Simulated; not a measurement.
# F12As2Ba, a composed functional: a self-consistent calculation at fixed positions

Program: an electronic-structure code (development build), plane waves with its own PAW datasets. The cell is a known structure type with other elements put in, at an estimated volume, with no exact symmetry. It was generated, and needn't be a real material.

## Input

Lengths are in Å, energies in eV and positions fractional. Keys for the starting density, mixing and convergence are left out.

```yaml
crystal:
  lattice:
    - [4.72118, 0.0, 0.0]
    - [-2.188086, 4.388619, 0.0]
    - [-1.483639, -3.103859, 7.594866]
  atoms:
    - { symbol: F, position: [0.297, 0.864, 0.515] }
    - { symbol: As, position: [0.898, 0.617, 0.395] }
    - { symbol: As, position: [0.578, 0.264, 0.896] }
    - { symbol: F, position: [0.18, 0.017, 0.771] }
    - { symbol: F, position: [0.797, 0.852, 0.515] }
    - { symbol: F, position: [0.477, 0.5, 0.021] }
    - { symbol: F, position: [0.633, 0.482, 0.771] }
    - { symbol: F, position: [0.679, 0.029, 0.771] }
    - { symbol: F, position: [0.999, 0.382, 0.27] }
    - { symbol: F, position: [0.501, 0.37, 0.27] }
    - { symbol: F, position: [0.522, 0.047, 0.021] }
    - { symbol: F, position: [0.953, 0.835, 0.27] }
    - { symbol: F, position: [0.975, 0.511, 0.021] }
    - { symbol: Ba, position: [0.0, 0.0, 0.0] }
    - { symbol: F, position: [0.843, 0.4, 0.515] }
kpoints:
  mp_grid: { grid: [5, 5, 3], shift: [0.0, 0.0, 0.0] }
magnetization:
  spin_polarized: false
scf:
  occupations: { method: fermi_dirac }
  lower_state_search: "off"
hamiltonian:
  pseudopotentials: { kind: paw }
  xc: { exchange: pbe, correlation: pbe }
basis:
  ecutwfc: 420
```

## Result

- Free energy: -25354.7231 eV per cell, -1690.3149 eV per atom (its zero depends on the PAW datasets)
- Energy extrapolated to zero smearing: -25354.7231 eV per cell
- Valence electrons: 124
- k-points at the start of the run: 38
- Spin: not polarised

Electrons near each atom are the smooth valence density's integral over a sphere (radii in Å: F 0.96, As 1.40, Ba 1.40). The spheres may overlap, only waves up to 11 Å⁻¹ are summed, and the values aren't ionic charges.

| Atom | Electrons |
|---|---|
| F 1 | 6.90 |
| As 2 | 20.20 |
| As 3 | 20.00 |
| F 4 | 6.93 |
| F 5 | 6.91 |
| F 6 | 6.93 |
| F 7 | 6.90 |
| F 8 | 6.92 |
| F 9 | 6.93 |
| F 10 | 6.93 |
| F 11 | 6.96 |
| F 12 | 6.92 |
| F 13 | 6.94 |
| Ba 14 | 7.85 |
| F 15 | 6.91 |

Long-wave Fourier components of the smooth valence density, as the integral over the cell of the density times exp(-iG·r), in electrons:

| h k l | d, Å | Re | Im |
|---|---|---|---|
| 0 0 1 | 7.595 | 7.89 | -0.98 |
| 0 1 -1 | 4.327 | -6.07 | -40.2 |
| 1 0 -1 | 4.144 | -18.4 | 15.7 |
| 1 -1 0 | 4.086 | -5.40 | -35.5 |
| 0 1 0 | 4.062 | -7.20 | -4.95 |
| 1 0 0 | 3.979 | 3.50 | 24.4 |
| 0 0 2 | 3.797 | 11.0 | 22.5 |
| 1 -1 1 | 3.652 | 3.00 | -0.62 |
| 1 -1 -1 | 3.547 | 2.29 | 3.41 |
| 0 1 -2 | 3.516 | -6.70 | 15.9 |
| 1 0 -2 | 3.371 | 11.2 | 2.21 |
| 0 1 1 | 3.124 | 10.8 | -4.31 |
| 1 0 1 | 3.119 | -21.0 | -22.6 |
| 1 -1 2 | 2.832 | 4.71 | -1.29 |

This state isn't known to be the ground state.
